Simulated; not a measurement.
# I4As4S4, a composed functional: a self-consistent calculation at fixed positions

Program: an electronic-structure code (development build), plane waves with its own PAW datasets. The cell is a known structure type with other elements put in, at an estimated volume. It was generated, and needn't be a real material.

## Input

Lengths are in Å, energies in eV and positions fractional. Keys for the starting density, mixing and convergence are left out.

```yaml
crystal:
  lattice:
    - [6.548781, 0.0, 0.0]
    - [0.0, 6.542925, 0.0]
    - [0.0, 0.0, 6.519503]
  atoms:
    - { symbol: I, position: [0.9955, 0.2596, 0.0] }
    - { symbol: I, position: [0.0045, 0.7404, 0.5] }
    - { symbol: I, position: [0.5045, 0.2596, 0.5] }
    - { symbol: I, position: [0.4955, 0.7404, 0.0] }
    - { symbol: As, position: [0.3845, 0.6314, 0.3809] }
    - { symbol: As, position: [0.6155, 0.3686, 0.8809] }
    - { symbol: As, position: [0.1155, 0.6314, 0.8809] }
    - { symbol: As, position: [0.8845, 0.3686, 0.3809] }
    - { symbol: S, position: [0.6195, 0.8694, 0.6168] }
    - { symbol: S, position: [0.3805, 0.1306, 0.1168] }
    - { symbol: S, position: [0.8805, 0.8694, 0.1168] }
    - { symbol: S, position: [0.1195, 0.1306, 0.6168] }
kpoints:
  mp_grid: { grid: [3, 3, 3], shift: [0.0, 0.5, 0.5] }
magnetization:
  spin_polarized: false
scf:
  occupations: { method: methfessel_paxton, width: 0.0183 }
  lower_state_search: "off"
hamiltonian:
  pseudopotentials: { kind: paw }
  xc: { exchange: r2scan, correlation: pbesol }
basis:
  ecutwfc: 500
```

## Result

- Free energy: -53251.6558 eV per cell, -4437.6380 eV per atom (its zero depends on the PAW datasets)
- Energy extrapolated to zero smearing: -53251.6559 eV per cell
- Valence electrons: 152
- k-points at the start of the run: 8
- Spin: not polarised

Electrons near each atom are the smooth valence density's integral over a sphere (radii in Å: I 1.40, As 1.40, S 1.32). The spheres may overlap, only waves up to 11 Å⁻¹ are summed, and the values aren't ionic charges.

| Atom | Electrons |
|---|---|
| I 1 | 15.10 |
| I 2 | 15.10 |
| I 3 | 15.10 |
| I 4 | 15.10 |
| As 5 | 13.92 |
| As 6 | 13.92 |
| As 7 | 13.92 |
| As 8 | 13.92 |
| S 9 | 5.23 |
| S 10 | 5.23 |
| S 11 | 5.23 |
| S 12 | 5.23 |

Long-wave Fourier components of the smooth valence density, as its integral over the cell times exp(-iG·r), in electrons:

| h k l | d, Å | Re | Im |
|---|---|---|---|
| 0 1 0 | 6.543 | -26.3 | 0.00 |
| 1 1 0 | 4.629 | 17.0 | 0.00 |
| 1 -1 0 | 4.629 | -17.0 | 0.00 |
| 1 1 1 | 3.774 | -11.8 | -23.2 |
| 1 1 -1 | 3.774 | 11.8 | -23.2 |
| 1 -1 1 | 3.774 | 11.8 | 23.2 |
| 1 -1 -1 | 3.774 | -11.8 | 23.2 |
| 2 0 0 | 3.274 | 48.8 | 0.00 |
| 0 2 0 | 3.272 | -46.8 | 0.00 |
| 0 0 2 | 3.260 | 47.2 | 30.1 |
| 2 1 0 | 2.928 | -5.14 | 0.00 |
| 2 -1 0 | 2.928 | -5.14 | 0.00 |
| 1 2 0 | 2.927 | -33.0 | 0.00 |
| 1 -2 0 | 2.927 | 33.0 | 0.00 |

This state isn't known to be the ground state.
